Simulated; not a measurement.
# Rh3Pb3, HSE06: a self-consistent calculation at fixed positions

Program: an electronic-structure code (development build), plane waves with its own PAW datasets. The cell matches entry 1537877 of the Crystallography Open Database, at 1.017 times its volume per atom.

## Input

Lengths are in Å, energies in eV and positions fractional. Keys for the starting density, mixing and convergence are left out.

```yaml
crystal:
  lattice:
    - [2.855055, 4.945098, 0.0]
    - [-2.855055, 4.945098, 0.0]
    - [0.0, 0.0, 4.453041]
  atoms:
    - { symbol: Rh, position: [0.5, 0.5, 0.0] }
    - { symbol: Rh, position: [0.5, 0.0, 0.0] }
    - { symbol: Rh, position: [0.0, 0.5, 0.0] }
    - { symbol: Pb, position: [0.3333, 0.3334, 0.5] }
    - { symbol: Pb, position: [0.6666, 0.6667, 0.5] }
    - { symbol: Pb, position: [0.0, 0.0, 0.0] }
kpoints:
  mp_grid: { grid: [2, 2, 3], shift: [0, 0, 0] }
magnetization:
  spin_polarized: false
scf:
  occupations: { method: gaussian, width: 0.0142 }
hamiltonian:
  pseudopotentials: { kind: paw }
  xc: hse06
basis:
  ecutwfc: 420
```

## Result

The hybrid ran on the mesh above. Its free energy and density were then corrected to a 4×4×4 mesh, by adding the change that a PBE run showed between the two meshes.

- Free energy: -54945.9523 eV per cell, -9157.6587 eV per atom (its zero depends on the PAW datasets)
- Valence electrons: 93
- k-points at the start of the run: 6
- Spin: not polarised

Electrons near each atom are the smooth valence density's integral over a sphere (radii in Å: Rh 1.40, Pb 1.40). The spheres may overlap, only waves up to 11 Å⁻¹ are summed, and the values aren't ionic charges.

| Atom | Electrons |
|---|---|
| Rh 1 | 16.36 |
| Rh 2 | 16.36 |
| Rh 3 | 16.36 |
| Pb 4 | 12.14 |
| Pb 5 | 12.14 |
| Pb 6 | 12.01 |

Long-wave Fourier components of the smooth valence density, as its integral over the cell times exp(-iG·r), in electrons:

| h k l | d, Å | Re | Im |
|---|---|---|---|
| 0 1 0 | 4.945 | -14.3 | 0.00 |
| 1 0 0 | 4.945 | -14.3 | 0.00 |
| 1 1 0 | 4.945 | -14.3 | 0.00 |
| 0 0 1 | 4.453 | 31.0 | 0.00 |
| 0 1 1 | 3.309 | 4.86 | 0.00 |
| 0 1 -1 | 3.309 | 4.86 | 0.00 |
| 1 0 1 | 3.309 | 4.86 | 0.00 |
| 1 0 -1 | 3.309 | 4.86 | 0.00 |
| 1 1 1 | 3.309 | 4.85 | 0.00 |
| 1 1 -1 | 3.309 | 4.85 | 0.00 |
| 1 -1 0 | 2.855 | 10.8 | 0.01 |
| 1 2 0 | 2.855 | 10.8 | 0.00 |
| 2 1 0 | 2.855 | 10.8 | 0.00 |
| 0 2 0 | 2.473 | 26.5 | 0.00 |

This state isn't known to be the ground state.
